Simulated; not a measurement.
# Cd4P6Se2, r2SCAN with spin-orbit coupling: a self-consistent calculation at fixed positions

Program: an electronic-structure code (development build), plane waves with its own PAW datasets. The cell is a known structure type with other elements put in, at an estimated volume. It was generated, and needn't be a real material.

## Input

Lengths are in Å, energies in eV and positions fractional. Keys for the starting density, mixing and convergence are left out.

```yaml
crystal:
  lattice:
    - [3.932887, 4.433813, 0.0]
    - [3.932887, -4.433813, 0.0]
    - [1.397145, 0.0, -7.324083]
  atoms:
    - { symbol: Cd, position: [0.149, 0.851, 0.0] }
    - { symbol: Cd, position: [0.851, 0.149, 0.5] }
    - { symbol: Cd, position: [0.638, 0.35, 0.92] }
    - { symbol: Cd, position: [0.35, 0.638, 0.42] }
    - { symbol: P, position: [0.162, 0.07, 0.682] }
    - { symbol: P, position: [0.07, 0.162, 0.182] }
    - { symbol: P, position: [0.038, 0.446, 0.962] }
    - { symbol: P, position: [0.446, 0.038, 0.462] }
    - { symbol: P, position: [0.411, 0.321, 0.24] }
    - { symbol: P, position: [0.321, 0.411, 0.74] }
    - { symbol: Se, position: [0.598, 0.908, 0.004] }
    - { symbol: Se, position: [0.908, 0.598, 0.504] }
kpoints:
  mp_grid: { grid: [3, 3, 3], shift: [0.5, 0.5, 0.0] }
magnetization:
  noncollinear: true
  spin_orbit: true
scf:
  occupations: { method: fermi_dirac }
hamiltonian:
  pseudopotentials: { kind: paw_fr }
  xc: r2scan
total_charge: 1
basis:
  ecutwfc: 500
```

## Result

- Free energy: -48553.2187 eV per cell, -4046.1016 eV per atom (its zero depends on the PAW datasets)
- Energy extrapolated to zero smearing: -48553.0886 eV per cell
- Valence electrons: 141
- k-points at the start of the run: 10
- Spin: spinor wavefunctions, with every site's spin moment under 0.01 μB

Electrons near each atom are the smooth valence density's integral over a sphere (radii in Å: Cd 1.40, P 1.39, Se 1.40). The spheres may overlap, only waves up to 11 Å⁻¹ are summed, and the values aren't ionic charges.

| Atom | Electrons |
|---|---|
| Cd 1 | 18.85 |
| Cd 2 | 18.85 |
| Cd 3 | 18.87 |
| Cd 4 | 18.87 |
| P 5 | 4.67 |
| P 6 | 4.67 |
| P 7 | 4.72 |
| P 8 | 4.72 |
| P 9 | 4.63 |
| P 10 | 4.63 |
| Se 11 | 14.86 |
| Se 12 | 14.86 |

Long-wave Fourier components of the smooth valence density, as its integral over the cell times exp(-iG·r), in electrons:

| h k l | d, Å | Re | Im |
|---|---|---|---|
| 0 1 0 | 5.825 | 0.14 | 2.91 |
| 1 0 0 | 5.825 | 0.14 | 2.91 |
| 0 1 1 | 4.910 | 27.1 | 0.71 |
| 1 0 1 | 4.910 | -27.1 | -0.71 |
| 1 -1 0 | 4.434 | -22.0 | 0.00 |
| 0 1 -1 | 4.274 | 6.49 | 4.12 |
| 1 0 -1 | 4.274 | -6.49 | -4.12 |
| 1 1 0 | 3.863 | 31.3 | 2.70 |
| 1 -1 1 | 3.793 | 14.1 | -28.7 |
| 1 -1 -1 | 3.793 | -14.1 | -28.7 |
| 0 0 2 | 3.662 | 66.9 | 22.2 |
| 0 1 2 | 3.319 | 7.83 | -0.57 |
| 1 0 2 | 3.319 | 7.83 | -0.57 |
| 1 1 2 | 2.948 | 13.0 | 22.2 |

This state isn't known to be the ground state.
